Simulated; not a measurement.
# MnCl4N, r2SCANh: a self-consistent calculation at fixed positions

Program: an electronic-structure code (development build), plane waves with its own PAW datasets. The cell is a known structure type with other elements put in, at an estimated volume, with no exact symmetry. It was generated, and needn't be a real material.

## Input

Lengths are in Å, energies in eV and positions fractional. Keys for the starting density, mixing and convergence are left out.

```yaml
crystal:
  lattice:
    - [8.36276155, 0.0, 0.0]
    - [0.01751713, 8.36577193, 0.0]
    - [-0.0121631, -0.00641491, 4.09852094]
  atoms:
    - { symbol: Mn, position: [0.0, 0.0, 0.0], spin: 4.5 }
    - { symbol: Cl, position: [0.075, 0.268, 0.07] }
    - { symbol: Cl, position: [0.741, 0.071, 0.062] }
    - { symbol: Cl, position: [0.266, 0.938, 0.061] }
    - { symbol: "N", position: [0.013, 0.003, 0.611] }
    - { symbol: Cl, position: [0.934, 0.74, 0.06] }
kpoints:
  mp_grid: { grid: [1, 1, 3], shift: [0, 0, 0] }
magnetization:
  spin_polarized: true
scf:
  occupations: { method: fermi_dirac, width: 0.0371 }
hamiltonian:
  pseudopotentials: { kind: paw }
  xc: r2scanh
basis:
  ecutwfc: 500
```

## Result

The hybrid ran on the mesh above. Its free energy and density were then corrected to a 2×2×5 mesh, by adding the change that an r2SCAN run showed between the two meshes.

- Free energy: -8622.3199 eV per cell, -1437.0533 eV per atom (its zero depends on the PAW datasets)
- Valence electrons: 48
- k-points at the start of the run: 2
- Spin: collinear
- Total spin moment of the cell: about 2.0 μB

Electrons near each atom are the smooth valence density's integral over a sphere (radii in Å: Mn 1.40, Cl 1.28, N 1.02). The spheres may overlap, only waves up to 11 Å⁻¹ are summed, and the values aren't ionic charges. The spin moments are the program's own, from other spheres that don't overlap.

| Atom | Electrons | Spin moment, μB |
|---|---|---|
| Mn 1 | 15.44 | 1.99 |
| Cl 2 | 6.05 | 0.20 |
| Cl 3 | 6.11 | 0.13 |
| Cl 4 | 6.08 | 0.16 |
| N 5 | 4.69 | -0.91 |
| Cl 6 | 6.11 | 0.12 |

Long-wave Fourier components of the smooth valence density, as its integral over the cell times exp(-iG·r), in electrons:

| h k l | d, Å | Re | Im |
|---|---|---|---|
| 0 1 0 | 8.366 | 29.2 | -0.38 |
| 1 0 0 | 8.363 | 29.2 | -0.68 |
| 1 1 0 | 5.921 | 15.6 | -0.30 |
| 1 -1 0 | 5.908 | 16.1 | -0.33 |
| 0 2 0 | 4.183 | 12.7 | -0.03 |
| 2 0 0 | 4.181 | 12.3 | -0.57 |
| 0 0 1 | 4.098 | 26.3 | -4.73 |
| 1 2 0 | 3.744 | 13.9 | -0.36 |
| 2 1 0 | 3.743 | -0.84 | 0.56 |
| 1 -2 0 | 3.738 | -0.48 | -0.60 |
| 2 -1 0 | 3.737 | 13.9 | -0.62 |
| 1 0 -1 | 3.685 | 15.1 | 0.54 |
| 0 1 -1 | 3.683 | 15.5 | 0.26 |
| 0 1 1 | 3.678 | 14.9 | -0.28 |

This state isn't known to be the ground state.
